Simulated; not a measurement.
# Bi2Au2O8, r2SCAN: a self-consistent calculation at fixed positions

Program: an electronic-structure code (development build), plane waves with its own PAW datasets. The cell is a known structure type with other elements put in, at an estimated volume. It was generated, and needn't be a real material.

## Input

Lengths are in Å, energies in eV and positions fractional. Keys for the starting density, mixing and convergence are left out.

```yaml
crystal:
  lattice:
    - [4.947984, 0.0, 0.0]
    - [0.0, 7.164801, 0.0]
    - [-0.523363, 0.0, 4.738254]
  atoms:
    - { symbol: Bi, position: [0.1424, 0.25, 0.1671] }
    - { symbol: Bi, position: [0.8576, 0.75, 0.8329] }
    - { symbol: Au, position: [0.3733, 0.75, 0.3027] }
    - { symbol: Au, position: [0.6267, 0.25, 0.6973] }
    - { symbol: O, position: [0.6761, 0.75, 0.2291] }
    - { symbol: O, position: [0.3239, 0.25, 0.7709] }
    - { symbol: O, position: [0.6013, 0.25, 0.3655] }
    - { symbol: O, position: [0.3987, 0.75, 0.6345] }
    - { symbol: O, position: [0.2102, 0.5802, 0.175] }
    - { symbol: O, position: [0.7898, 0.0802, 0.825] }
    - { symbol: O, position: [0.7898, 0.4198, 0.825] }
    - { symbol: O, position: [0.2102, 0.9198, 0.175] }
kpoints:
  mp_grid: { grid: [4, 3, 4], shift: [0.5, 0.5, 0.5] }
magnetization:
  spin_polarized: false
scf:
  occupations: { method: fermi_dirac }
  lower_state_search: "off"
hamiltonian:
  pseudopotentials: { kind: paw }
  xc: r2scan
basis:
  ecutwfc: 500
```

## Result

- Free energy: -55647.4616 eV per cell, -4637.2885 eV per atom (its zero depends on the PAW datasets)
- Energy extrapolated to zero smearing: -55647.3537 eV per cell
- Valence electrons: 116
- k-points at the start of the run: 16
- Spin: not polarised

Electrons near each atom are the smooth valence density's integral over a sphere (radii in Å: Bi 1.40, Au 1.40, O 0.95). The spheres may overlap, only waves up to 11 Å⁻¹ are summed, and the values aren't ionic charges.

| Atom | Electrons |
|---|---|
| Bi 1 | 12.70 |
| Bi 2 | 12.70 |
| Au 3 | 22.73 |
| Au 4 | 22.73 |
| O 5 | 6.18 |
| O 6 | 6.18 |
| O 7 | 6.15 |
| O 8 | 6.15 |
| O 9 | 6.24 |
| O 10 | 6.24 |
| O 11 | 6.24 |
| O 12 | 6.24 |

Long-wave Fourier components of the smooth valence density, as its integral over the cell times exp(-iG·r), in electrons:

| h k l | d, Å | Re | Im |
|---|---|---|---|
| 1 0 0 | 4.918 | -15.2 | 0.00 |
| 0 0 1 | 4.738 | 5.34 | 0.00 |
| 1 1 0 | 4.055 | 10.7 | 0.00 |
| 1 -1 0 | 4.055 | -10.7 | 0.00 |
| 0 1 1 | 3.952 | 20.0 | 0.00 |
| 0 1 -1 | 3.952 | -20.0 | 0.00 |
| 1 0 -1 | 3.616 | 52.5 | 0.00 |
| 0 2 0 | 3.582 | -53.4 | 0.00 |
| 1 0 1 | 3.239 | -14.1 | 0.00 |
| 1 1 -1 | 3.228 | 8.70 | 0.00 |
| 1 -1 -1 | 3.228 | -8.70 | 0.00 |
| 1 1 1 | 2.952 | -31.8 | 0.00 |
| 1 -1 1 | 2.952 | 31.8 | 0.00 |
| 1 2 0 | 2.896 | 19.2 | 0.00 |

This state isn't known to be the ground state.
